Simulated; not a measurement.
# Pt4Cr2Sr4, LDA with spin-orbit coupling: a self-consistent calculation at fixed positions

Program: an electronic-structure code (development build), plane waves with its own PAW datasets. The cell is a known structure type with other elements put in, then strained and with its atoms displaced. It was generated, and needn't be a real material.

## Input

Lengths are in Å, energies in eV and positions fractional. Keys for the starting density, mixing and convergence are left out.

```yaml
crystal:
  lattice:
    - [5.088301, 2.937845, -0.10357]
    - [5.152546, -3.047556, 0.011803]
    - [1.734424, 0.134202, -7.779277]
  atoms:
    - { symbol: Pt, position: [0.254195, 0.000621, 0.000327] }
    - { symbol: Pt, position: [0.99742, 0.74067, 0.521041] }
    - { symbol: Pt, position: [0.728961, 0.003753, 0.013034] }
    - { symbol: Pt, position: [0.98509, 0.259988, 0.500056] }
    - { symbol: Cr, position: [0.108148, 0.881573, 0.743946] }
    - { symbol: Cr, position: [0.887526, 0.106951, 0.253259] }
    - { symbol: Sr, position: [0.477561, 0.231685, 0.657392] }
    - { symbol: Sr, position: [0.785851, 0.512442, 0.84417] }
    - { symbol: Sr, position: [0.521131, 0.784393, 0.346879] }
    - { symbol: Sr, position: [0.202074, 0.483489, 0.147536] }
kpoints:
  mp_grid: { grid: [4, 4, 3], shift: [0.5, 0.0, 0.5] }
magnetization:
  noncollinear: true
  spin_orbit: true
scf:
  occupations: { method: methfessel_paxton, width: 0.107 }
hamiltonian:
  pseudopotentials: { kind: paw_fr }
  xc: lda
basis:
  ecutwfc: 420
```

## Result

- Free energy: -69540.2893 eV per cell, -6954.0289 eV per atom (its zero depends on the PAW datasets)
- Energy extrapolated to zero smearing: -69540.2899 eV per cell
- Valence electrons: 140
- k-points at the start of the run: 24
- Spin: spinor wavefunctions, with every site's spin moment under 0.01 μB

Electrons near each atom are the smooth valence density's integral over a sphere (radii in Å: Pt 1.40, Cr 1.40, Sr 1.40). The spheres may overlap, only waves up to 11 Å⁻¹ are summed, and the values aren't ionic charges.

| Atom | Electrons |
|---|---|
| Pt 1 | 16.94 |
| Pt 2 | 16.97 |
| Pt 3 | 16.95 |
| Pt 4 | 16.94 |
| Cr 5 | 13.29 |
| Cr 6 | 13.26 |
| Sr 7 | 8.11 |
| Sr 8 | 8.12 |
| Sr 9 | 8.11 |
| Sr 10 | 8.10 |

Long-wave Fourier components of the smooth valence density, as its integral over the cell times exp(-iG·r), in electrons:

| h k l | d, Å | Re | Im |
|---|---|---|---|
| 0 0 1 | 7.759 | -0.37 | 1.20 |
| 0 1 0 | 5.197 | 34.5 | -0.06 |
| 1 0 0 | 5.064 | 35.3 | 1.87 |
| 1 1 0 | 4.986 | 11.8 | 1.01 |
| 1 1 1 | 4.709 | -4.01 | 1.08 |
| 1 0 1 | 4.561 | -15.1 | -0.01 |
| 0 1 1 | 4.497 | 13.9 | -3.25 |
| 0 1 -1 | 4.159 | 27.0 | 1.91 |
| 1 0 -1 | 3.979 | -27.3 | -3.38 |
| 0 0 2 | 3.880 | 22.1 | -6.19 |
| 1 1 -1 | 3.819 | -0.97 | -0.62 |
| 1 1 2 | 3.467 | 4.30 | -1.29 |
| 1 0 2 | 3.327 | -0.61 | -3.31 |
| 0 1 2 | 3.243 | 3.05 | -2.36 |

A later search on this cell and these settings reached a lower state, so the state above isn't the ground state.
